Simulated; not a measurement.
# NaWO3InDy, r2SCAN: a self-consistent calculation at fixed positions

Program: an electronic-structure code (development build), plane waves with its own PAW datasets. The cell is a stack of two films. It was generated, and needn't be a real material.

## Input

Lengths are in Å, energies in eV and positions fractional. Keys for the starting density, mixing and convergence are left out.

```yaml
crystal:
  lattice:
    - [3.77732, -0.005052, -0.003351]
    - [0.005052, -3.782844, -0.002302]
    - [-0.007288, 0.005007, 8.236558]
  atoms:
    - { symbol: Na, position: [0.508602, 0.69726, 0.375314], spin: 0.0 }
    - { symbol: W, position: [0.980713, 0.137775, 0.118628], spin: 1.0 }
    - { symbol: O, position: [0.51957, 0.088528, 0.114902], spin: 0.0 }
    - { symbol: O, position: [0.000456, 0.128822, 0.355559], spin: 0.0 }
    - { symbol: O, position: [0.015648, 0.626633, 0.123167], spin: 0.0 }
    - { symbol: In, position: [0.980735, 0.990943, 0.598763], spin: 0.0 }
    - { symbol: Dy, position: [0.479925, 0.501897, 0.834902], spin: -5.0 }
kpoints:
  mp_grid: { grid: [5, 5, 3], shift: [0.0, 0.5, 0.0] }
magnetization:
  spin_polarized: true
scf:
  occupations: { method: fermi_dirac }
hamiltonian:
  pseudopotentials: { kind: paw }
  xc: r2scan
basis:
  ecutwfc: 500
```

## Result

- Free energy: -29823.7741 eV per cell, -4260.5392 eV per atom (its zero depends on the PAW datasets)
- Energy extrapolated to zero smearing: -29823.7087 eV per cell
- Valence electrons: 74
- k-points at the start of the run: 38
- Spin: collinear
- Total spin moment of the cell: about -4.6 μB

Electrons near each atom are the smooth valence density's integral over a sphere (radii in Å: Na 1.40, W 1.40, O 0.95, In 1.40, Dy 1.40). The spheres may overlap, only waves up to 11 Å⁻¹ are summed, and the values aren't ionic charges. The spin moments are the program's own, from other spheres that don't overlap.

| Atom | Electrons | Spin moment, μB |
|---|---|---|
| Na 1 | 8.32 | 0.00 |
| W 2 | 13.61 | 0.00 |
| O 3 | 5.92 | 0.01 |
| O 4 | 5.75 | 0.00 |
| O 5 | 5.87 | 0.00 |
| In 6 | 11.56 | 0.00 |
| Dy 7 | 17.75 | -4.61 |

Long-wave Fourier components of the smooth valence density, as its integral over the cell times exp(-iG·r), in electrons:

| h k l | d, Å | Re | Im |
|---|---|---|---|
| 0 0 1 | 8.236 | 7.79 | -4.08 |
| 0 0 2 | 4.118 | -4.03 | -2.99 |
| 0 1 0 | 3.783 | 2.24 | -2.12 |
| 1 0 0 | 3.777 | 1.50 | 0.84 |
| 0 1 -1 | 3.439 | -7.62 | 4.90 |
| 0 1 1 | 3.436 | -11.7 | -18.9 |
| 1 0 -1 | 3.436 | -7.67 | 10.3 |
| 1 0 1 | 3.431 | -3.85 | -12.6 |
| 0 1 -2 | 2.788 | 14.8 | 21.3 |
| 1 0 -2 | 2.786 | 4.22 | 26.8 |
| 0 1 2 | 2.784 | 1.09 | -21.0 |
| 1 0 2 | 2.781 | 9.70 | -24.6 |
| 0 0 3 | 2.745 | -10.4 | -10.8 |
| 1 1 0 | 2.676 | 21.5 | -5.10 |

This state isn't known to be the ground state. An open f shell has many self-consistent states, and a run often ends in a higher one.
